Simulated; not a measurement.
# Zn18O17, PBE: a self-consistent calculation at fixed positions

Program: an electronic-structure code (development build), plane waves with its own PAW datasets. The cell is a crystal's, with a point defect. It was generated, and needn't be a real material.

## Input

Lengths are in Å, energies in eV and positions fractional. Keys for the starting density, mixing and convergence are left out.

```yaml
crystal:
  lattice:
    - [9.8298692, 0.0, 0.0]
    - [-4.9149346, 8.51291644, 0.0]
    - [0.0, 0.0, 5.29174625]
  atoms:
    - { symbol: Zn, position: [0.111111111, 0.888888889, 0.0] }
    - { symbol: Zn, position: [0.111111111, 0.222222222, 0.0] }
    - { symbol: Zn, position: [0.111111111, 0.555555556, 0.0], spin: 0.14 }
    - { symbol: Zn, position: [0.444444444, 0.888888889, 0.0] }
    - { symbol: Zn, position: [0.444444444, 0.222222222, 0.0] }
    - { symbol: Zn, position: [0.444444444, 0.555555556, 0.0] }
    - { symbol: Zn, position: [0.777777778, 0.888888889, 0.0] }
    - { symbol: Zn, position: [0.777777778, 0.222222222, 0.0], spin: 0.14 }
    - { symbol: Zn, position: [0.777777778, 0.555555556, 0.0], spin: 0.14 }
    - { symbol: Zn, position: [0.222222222, 0.777777778, 0.5] }
    - { symbol: Zn, position: [0.222222222, 0.111111111, 0.5] }
    - { symbol: Zn, position: [0.222222222, 0.444444444, 0.5] }
    - { symbol: Zn, position: [0.555555556, 0.777777778, 0.5] }
    - { symbol: Zn, position: [0.555555556, 0.111111111, 0.5] }
    - { symbol: Zn, position: [0.555555556, 0.444444444, 0.5] }
    - { symbol: Zn, position: [0.888888889, 0.777777778, 0.5] }
    - { symbol: Zn, position: [0.888888889, 0.111111111, 0.5] }
    - { symbol: Zn, position: [0.888888889, 0.444444444, 0.5], spin: 0.14 }
    - { symbol: O, position: [0.111111111, 0.888888889, 0.379] }
    - { symbol: O, position: [0.111111111, 0.222222222, 0.379] }
    - { symbol: O, position: [0.111111111, 0.555555556, 0.379] }
    - { symbol: O, position: [0.444444444, 0.888888889, 0.379] }
    - { symbol: O, position: [0.444444444, 0.222222222, 0.379] }
    - { symbol: O, position: [0.444444444, 0.555555556, 0.379] }
    - { symbol: O, position: [0.777777778, 0.888888889, 0.379] }
    - { symbol: O, position: [0.777777778, 0.222222222, 0.379] }
    - { symbol: O, position: [0.777777778, 0.555555556, 0.379] }
    - { symbol: O, position: [0.222222222, 0.777777778, 0.879] }
    - { symbol: O, position: [0.222222222, 0.111111111, 0.879] }
    - { symbol: O, position: [0.222222222, 0.444444444, 0.879] }
    - { symbol: O, position: [0.555555556, 0.777777778, 0.879] }
    - { symbol: O, position: [0.555555556, 0.111111111, 0.879] }
    - { symbol: O, position: [0.555555556, 0.444444444, 0.879] }
    - { symbol: O, position: [0.888888889, 0.777777778, 0.879] }
    - { symbol: O, position: [0.888888889, 0.111111111, 0.879] }
kpoints:
  mp_grid: { grid: [2, 2, 4], shift: [0.0, 0.0, 0.0] }
magnetization:
  spin_polarized: true
scf:
  occupations: { method: gaussian, width: 0.014 }
  lower_state_search: "off"
hamiltonian:
  pseudopotentials: { kind: paw }
  xc: pbe
basis:
  ecutwfc: 420
total_charge: 1
```

## Result

- Free energy: -69401.5935 eV per cell, -1982.9027 eV per atom (its zero depends on the PAW datasets)
- Valence electrons: 317
- Spin: collinear

Electrons near each atom are the smooth valence density's integral over a sphere (radii in Å: Zn 1.40, O 0.95). The spheres may overlap, only waves up to 11 Å⁻¹ are summed, and the values aren't ionic charges. The spin moments are the program's own, from other spheres that don't overlap.

| Atom | Electrons | Spin moment, μB |
|---|---|---|
| Zn 1 | 11.67 | 0.00 |
| Zn 2 | 11.67 | 0.00 |
| Zn 3 | 11.41 | 0.02 |
| Zn 4 | 11.66 | 0.01 |
| Zn 5 | 11.67 | 0.00 |
| Zn 6 | 11.66 | 0.01 |
| Zn 7 | 11.66 | 0.01 |
| Zn 8 | 11.41 | 0.02 |
| Zn 9 | 11.41 | 0.02 |
| Zn 10 | 11.67 | 0.00 |
| Zn 11 | 11.67 | 0.00 |
| Zn 12 | 11.67 | 0.00 |
| Zn 13 | 11.67 | 0.00 |
| Zn 14 | 11.67 | 0.00 |
| Zn 15 | 11.67 | 0.00 |
| Zn 16 | 11.67 | 0.00 |
| Zn 17 | 11.67 | 0.00 |
| Zn 18 | 11.43 | 0.02 |
| O 19 | 5.68 | 0.00 |
| O 20 | 5.68 | 0.00 |
| O 21 | 5.67 | 0.04 |
| O 22 | 5.68 | 0.01 |
| O 23 | 5.68 | 0.00 |
| O 24 | 5.68 | 0.01 |
| O 25 | 5.68 | 0.01 |
| O 26 | 5.67 | 0.04 |
| O 27 | 5.67 | 0.04 |
| O 28 | 5.68 | 0.03 |
| O 29 | 5.68 | 0.00 |
| O 30 | 5.68 | 0.03 |
| O 31 | 5.68 | 0.01 |
| O 32 | 5.68 | 0.03 |
| O 33 | 5.68 | 0.03 |
| O 34 | 5.68 | 0.03 |
| O 35 | 5.68 | 0.03 |

Long-wave Fourier components of the smooth valence density, as its integral over the cell times exp(-iG·r), in electrons:

| h k l | d, Å | Re | Im |
|---|---|---|---|
| 0 1 0 | 8.513 | 5.59 | 2.01 |
| 1 0 0 | 8.513 | -4.54 | -3.83 |
| 1 -1 0 | 8.513 | 5.59 | 2.01 |
| 0 0 1 | 5.292 | -4.12 | -3.85 |
| 1 1 0 | 4.915 | 2.73 | 4.72 |
| 1 -2 0 | 4.915 | -5.45 | 0.00 |
| 2 -1 0 | 4.915 | 2.73 | 4.72 |
| 0 1 1 | 4.494 | 2.37 | 4.75 |
| 0 1 -1 | 4.494 | 4.91 | -2.12 |
| 1 0 1 | 4.494 | -0.61 | -5.31 |
| 1 0 -1 | 4.494 | -5.30 | 0.33 |
| 1 -1 1 | 4.494 | 2.37 | 4.75 |
| 1 -1 -1 | 4.494 | 4.91 | -2.12 |
| 0 2 0 | 4.256 | -4.16 | -3.32 |

This state isn't known to be the ground state.
